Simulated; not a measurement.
# Au2Br6Cs2, a composed functional: a self-consistent calculation at fixed positions

Program: an electronic-structure code (development build), plane waves with its own PAW datasets. The cell is disordered. It was generated, and needn't be a real material.

## Input

Lengths are in Å, energies in eV and positions fractional. Keys for the starting density, mixing and convergence are left out.

```yaml
crystal:
  lattice:
    - [6.872571, -0.941566, -0.505685]
    - [0.369546, 7.569584, -0.098841]
    - [0.995851, -0.931241, 6.589941]
  atoms:
    - { symbol: Au, position: [0.336239, 0.404138, 0.379103] }
    - { symbol: Au, position: [0.590169, 0.212119, 0.040404] }
    - { symbol: Br, position: [0.318927, 0.222042, 0.736145] }
    - { symbol: Br, position: [0.264194, 0.953781, 0.115576] }
    - { symbol: Br, position: [0.569828, 0.861074, 0.638928] }
    - { symbol: Br, position: [0.972486, 0.082286, 0.923525] }
    - { symbol: Br, position: [0.172109, 0.64735, 0.72517] }
    - { symbol: Br, position: [0.112897, 0.932782, 0.515962] }
    - { symbol: Cs, position: [0.689478, 0.707159, 0.10918] }
    - { symbol: Cs, position: [0.813538, 0.304799, 0.531713] }
kpoints:
  mp_grid: { grid: [3, 3, 3], shift: [0.0, 0.5, 0.5] }
magnetization:
  spin_polarized: false
scf:
  occupations: { method: fermi_dirac }
  lower_state_search: "off"
hamiltonian:
  pseudopotentials: { kind: paw }
  xc:
    exchange: { pbe: { weight: 1.0, kappa: 0.477, mu: 0.1967 } }
    correlation: lyp
basis:
  ecutwfc: 420
```

## Result

- Free energy: -54024.2458 eV per cell, -5402.4246 eV per atom (its zero depends on the PAW datasets)
- Energy extrapolated to zero smearing: -54024.0935 eV per cell
- Valence electrons: 98
- k-points at the start of the run: 14
- Spin: not polarised

Electrons near each atom are the smooth valence density's integral over a sphere (radii in Å: Au 1.40, Br 1.40, Cs 1.40). The spheres may overlap, only waves up to 11 Å⁻¹ are summed, and the values aren't ionic charges.

| Atom | Electrons |
|---|---|
| Au 1 | 17.58 |
| Au 2 | 17.59 |
| Br 3 | 5.96 |
| Br 4 | 5.92 |
| Br 5 | 5.97 |
| Br 6 | 5.97 |
| Br 7 | 5.92 |
| Br 8 | 5.89 |
| Cs 9 | 6.66 |
| Cs 10 | 6.66 |

Long-wave Fourier components of the smooth valence density, as its integral over the cell times exp(-iG·r), in electrons:

| h k l | d, Å | Re | Im |
|---|---|---|---|
| 0 1 0 | 7.480 | 3.32 | -21.8 |
| 1 0 0 | 6.906 | -18.7 | -9.27 |
| 0 0 1 | 6.637 | 1.21 | -3.46 |
| 0 1 -1 | 5.340 | 20.9 | -13.1 |
| 1 -1 0 | 5.271 | 5.09 | -6.59 |
| 1 0 1 | 4.996 | -8.67 | 27.3 |
| 1 1 0 | 4.897 | 6.87 | 19.0 |
| 0 1 1 | 4.658 | 8.82 | 3.20 |
| 1 0 -1 | 4.599 | -6.15 | 6.29 |
| 1 -1 1 | 4.491 | -13.8 | -23.5 |
| 1 1 -1 | 4.000 | -4.87 | 2.24 |
| 1 1 1 | 3.884 | 8.29 | -0.31 |
| 1 -1 -1 | 3.840 | -7.28 | -3.93 |
| 0 2 0 | 3.740 | -12.0 | 7.68 |

This state isn't known to be the ground state.
